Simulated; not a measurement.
# Gd4In2Ge4, PBE: a self-consistent calculation at fixed positions

Program: an electronic-structure code (development build), plane waves with its own PAW datasets. The cell matches entry 4000650 of the Crystallography Open Database, at 0.994 times its volume per atom.

## Input

Lengths are in Å, energies in eV and positions fractional. Keys for the starting density, mixing and convergence are left out.

```yaml
crystal:
  lattice:
    - [7.325231, 0.0, 0.0]
    - [0.0, 7.325231, 0.0]
    - [0.0, 0.0, 4.221435]
  atoms:
    - { symbol: Gd, position: [0.17858, 0.67858, 0.5] }
    - { symbol: Gd, position: [0.32142, 0.17858, 0.5] }
    - { symbol: Gd, position: [0.82142, 0.32142, 0.5] }
    - { symbol: Gd, position: [0.67858, 0.82142, 0.5] }
    - { symbol: In, position: [0.0, 0.0, 0.0] }
    - { symbol: In, position: [0.5, 0.5, 0.0] }
    - { symbol: Ge, position: [0.37909, 0.87909, 0.0] }
    - { symbol: Ge, position: [0.12091, 0.37909, 0.0] }
    - { symbol: Ge, position: [0.62091, 0.12091, 0.0] }
    - { symbol: Ge, position: [0.87909, 0.62091, 0.0] }
kpoints:
  mp_grid: { grid: [3, 3, 4], shift: [0.5, 0.5, 0.5] }
magnetization:
  spin_polarized: false
scf:
  occupations: { method: fermi_dirac }
  lower_state_search: "off"
hamiltonian:
  pseudopotentials: { kind: paw }
  xc: pbe
basis:
  ecutwfc: 420
```

## Result

- Free energy: -65683.6891 eV per cell, -6568.3689 eV per atom (its zero depends on the PAW datasets)
- Energy extrapolated to zero smearing: -65682.0064 eV per cell
- Valence electrons: 154
- k-points at the start of the run: 6
- Spin: not polarised

Electrons near each atom are the smooth valence density's integral over a sphere (radii in Å: Gd 1.40, In 1.40, Ge 1.40). The spheres may overlap, only waves up to 11 Å⁻¹ are summed, and the values aren't ionic charges.

| Atom | Electrons |
|---|---|
| Gd 1 | 15.90 |
| Gd 2 | 15.90 |
| Gd 3 | 15.90 |
| Gd 4 | 15.90 |
| In 5 | 11.45 |
| In 6 | 11.45 |
| Ge 7 | 13.13 |
| Ge 8 | 13.13 |
| Ge 9 | 13.13 |
| Ge 10 | 13.13 |

Long-wave Fourier components of the smooth valence density, as its integral over the cell times exp(-iG·r), in electrons:

| h k l | d, Å | Re | Im |
|---|---|---|---|
| 1 1 0 | 5.180 | -15.4 | 0.00 |
| 1 -1 0 | 5.180 | -15.4 | 0.00 |
| 0 0 1 | 4.221 | 11.4 | 0.00 |
| 0 2 0 | 3.663 | -10.6 | 0.00 |
| 2 0 0 | 3.663 | -10.6 | 0.00 |
| 1 2 0 | 3.276 | -3.63 | 0.00 |
| 1 -2 0 | 3.276 | 3.63 | 0.00 |
| 2 1 0 | 3.276 | 3.63 | 0.00 |
| 2 -1 0 | 3.276 | -3.63 | 0.00 |
| 1 1 1 | 3.272 | 3.39 | 0.00 |
| 1 1 -1 | 3.272 | 3.39 | 0.00 |
| 1 -1 1 | 3.272 | 3.39 | 0.00 |
| 1 -1 -1 | 3.272 | 3.39 | 0.00 |
| 0 2 1 | 2.767 | 40.2 | 0.00 |

This state isn't known to be the ground state.
